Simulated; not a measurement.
# Fe3As3Mn3, a composed functional: a self-consistent calculation at fixed positions

Program: an electronic-structure code (development build), plane waves with its own PAW datasets. The cell matches entry 1526829 of the Crystallography Open Database, at 1.013 times its volume per atom.

## Input

Lengths are in Å, energies in eV and positions fractional. Keys for the starting density, mixing and convergence are left out.

```yaml
crystal:
  lattice:
    - [6.290923, 0.0, 0.0]
    - [-3.145461, 5.448102, 0.0]
    - [0.0, 0.0, 3.559801]
  atoms:
    - { symbol: Fe, position: [0.2557, 0.0, 0.0] }
    - { symbol: Fe, position: [0.7443, 0.7443, 0.0] }
    - { symbol: Fe, position: [0.0, 0.2557, 0.0] }
    - { symbol: As, position: [0.3333, 0.6667, 0.0] }
    - { symbol: As, position: [0.6667, 0.3333, 0.0] }
    - { symbol: As, position: [0.0, 0.0, 0.5] }
    - { symbol: Mn, position: [0.59, 0.0, 0.5] }
    - { symbol: Mn, position: [0.41, 0.41, 0.5] }
    - { symbol: Mn, position: [0.0, 0.59, 0.5] }
kpoints:
  mp_grid: { grid: [2, 2, 4], shift: [0, 0, 0] }
magnetization:
  spin_polarized: false
scf:
  occupations: { method: fermi_dirac }
hamiltonian:
  pseudopotentials: { kind: paw }
  xc:
    exchange: pbe
    correlation: pbe
    exx: { coeff: 0.27, omega: 0.308 }
basis:
  ecutwfc: 420
```

## Result

The hybrid ran on the mesh above. Its free energy and density were then corrected to a 4×4×5 mesh, by adding the change that a PBE run showed between the two meshes.

- Free energy: -39690.5747 eV per cell, -4410.0639 eV per atom (its zero depends on the PAW datasets)
- Valence electrons: 138
- k-points at the start of the run: 9
- Spin: not polarised

Electrons near each atom are the smooth valence density's integral over a sphere (radii in Å: Fe 1.40, As 1.40, Mn 1.40). The spheres may overlap, only waves up to 11 Å⁻¹ are summed, and the values aren't ionic charges.

| Atom | Electrons |
|---|---|
| Fe 1 | 16.02 |
| Fe 2 | 16.02 |
| Fe 3 | 16.02 |
| As 4 | 14.45 |
| As 5 | 14.45 |
| As 6 | 14.60 |
| Mn 7 | 14.46 |
| Mn 8 | 14.46 |
| Mn 9 | 14.46 |

Long-wave Fourier components of the smooth valence density, as its integral over the cell times exp(-iG·r), in electrons:

| h k l | d, Å | Re | Im |
|---|---|---|---|
| 0 1 0 | 5.448 | 4.20 | 0.00 |
| 1 0 0 | 5.448 | 4.20 | 0.00 |
| 1 -1 0 | 5.448 | 4.18 | 0.00 |
| 0 0 1 | 3.560 | 14.4 | 0.00 |
| 1 1 0 | 3.146 | 4.66 | -3.26 |
| 1 -2 0 | 3.146 | 4.66 | -3.26 |
| 2 -1 0 | 3.146 | 4.66 | 3.26 |
| 0 1 1 | 2.980 | -2.27 | 0.00 |
| 0 1 -1 | 2.980 | -2.27 | 0.00 |
| 1 0 1 | 2.980 | -2.27 | 0.00 |
| 1 0 -1 | 2.980 | -2.27 | 0.00 |
| 1 -1 1 | 2.980 | -2.28 | 0.00 |
| 1 -1 -1 | 2.980 | -2.28 | 0.00 |
| 0 2 0 | 2.724 | 7.30 | 0.00 |

This state isn't known to be the ground state.
